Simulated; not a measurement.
# Na5Br5Ni3Sb3Mn3, PBE: a self-consistent calculation at fixed positions

Program: an electronic-structure code (development build), plane waves with its own PAW datasets. The cell is a stack of two films. It was generated, and needn't be a real material.

## Input

Lengths are in Å, energies in eV and positions fractional. Keys for the starting density, mixing and convergence are left out.

```yaml
crystal:
  lattice:
    - [4.136934, 0.003431, -0.016056]
    - [0.003431, 4.145733, -0.015348]
    - [-0.09371, -0.089575, 24.350234]
  atoms:
    - { symbol: Na, position: [0.232937, 0.06828, 0.059517] }
    - { symbol: Na, position: [0.754195, 0.571618, 0.183804] }
    - { symbol: Na, position: [0.257428, 0.070262, 0.306109] }
    - { symbol: Na, position: [0.750619, 0.564907, 0.43144] }
    - { symbol: Na, position: [0.254713, 0.071182, 0.552218] }
    - { symbol: Br, position: [0.760558, 0.581873, 0.061564] }
    - { symbol: Br, position: [0.256894, 0.090805, 0.184841] }
    - { symbol: Br, position: [0.764474, 0.591127, 0.307781] }
    - { symbol: Br, position: [0.257351, 0.075359, 0.430346] }
    - { symbol: Br, position: [0.745078, 0.56596, 0.551888] }
    - { symbol: Ni, position: [0.969895, 0.703022, 0.649968] }
    - { symbol: Ni, position: [0.493011, 0.20347, 0.771612] }
    - { symbol: Ni, position: [0.988243, 0.701377, 0.887525] }
    - { symbol: Sb, position: [0.508427, 0.187499, 0.650421] }
    - { symbol: Sb, position: [0.97512, 0.696286, 0.769872] }
    - { symbol: Sb, position: [0.490794, 0.192595, 0.887968] }
    - { symbol: Mn, position: [0.007579, 0.203866, 0.710017] }
    - { symbol: Mn, position: [0.485938, 0.69815, 0.826831] }
    - { symbol: Mn, position: [0.984425, 0.201076, 0.948375] }
kpoints:
  mp_grid: { grid: [4, 4, 1], shift: [0.5, 0.5, 0.5] }
magnetization:
  spin_polarized: false
scf:
  occupations: { method: fermi_dirac }
  lower_state_search: "off"
hamiltonian:
  pseudopotentials: { kind: paw }
  xc: pbe
basis:
  ecutwfc: 420
```

## Result

- Free energy: -70025.6263 eV per cell, -3685.5593 eV per atom (its zero depends on the PAW datasets)
- Energy extrapolated to zero smearing: -70025.2818 eV per cell
- Valence electrons: 224
- k-points at the start of the run: 8
- Spin: not polarised

Electrons near each atom are the smooth valence density's integral over a sphere (radii in Å: Na 1.40, Br 1.40, Ni 1.38, Sb 1.40, Mn 1.40). The spheres may overlap, only waves up to 11 Å⁻¹ are summed, and the values aren't ionic charges.

| Atom | Electrons |
|---|---|
| Na 1 | 8.26 |
| Na 2 | 8.24 |
| Na 3 | 8.25 |
| Na 4 | 8.25 |
| Na 5 | 8.38 |
| Br 6 | 6.09 |
| Br 7 | 6.13 |
| Br 8 | 6.12 |
| Br 9 | 6.13 |
| Br 10 | 6.17 |
| Ni 11 | 17.44 |
| Ni 12 | 17.59 |
| Ni 13 | 17.50 |
| Sb 14 | 13.23 |
| Sb 15 | 13.36 |
| Sb 16 | 13.32 |
| Mn 17 | 14.91 |
| Mn 18 | 15.00 |
| Mn 19 | 14.35 |

Long-wave Fourier components of the smooth valence density, as its integral over the cell times exp(-iG·r), in electrons:

| h k l | d, Å | Re | Im |
|---|---|---|---|
| 0 0 1 | 24.349 | 13.5 | 75.9 |
| 0 0 2 | 12.175 | -34.1 | 13.9 |
| 0 0 3 | 8.116 | -1.75 | 3.53 |
| 0 0 4 | 6.087 | -17.4 | 10.5 |
| 0 0 5 | 4.870 | -10.8 | -10.3 |
| 0 1 0 | 4.146 | 5.77 | -8.50 |
| 1 0 0 | 4.137 | 16.6 | 1.54 |
| 0 1 -1 | 4.092 | -2.01 | -4.58 |
| 1 0 -1 | 4.084 | 6.26 | -7.27 |
| 0 1 1 | 4.082 | 4.20 | -0.38 |
| 1 0 1 | 4.073 | 2.40 | 4.91 |
| 0 0 6 | 4.058 | -9.33 | 1.64 |
| 0 1 -2 | 3.933 | 11.0 | 1.31 |
| 1 0 -2 | 3.926 | 9.32 | 7.81 |

This state isn't known to be the ground state.
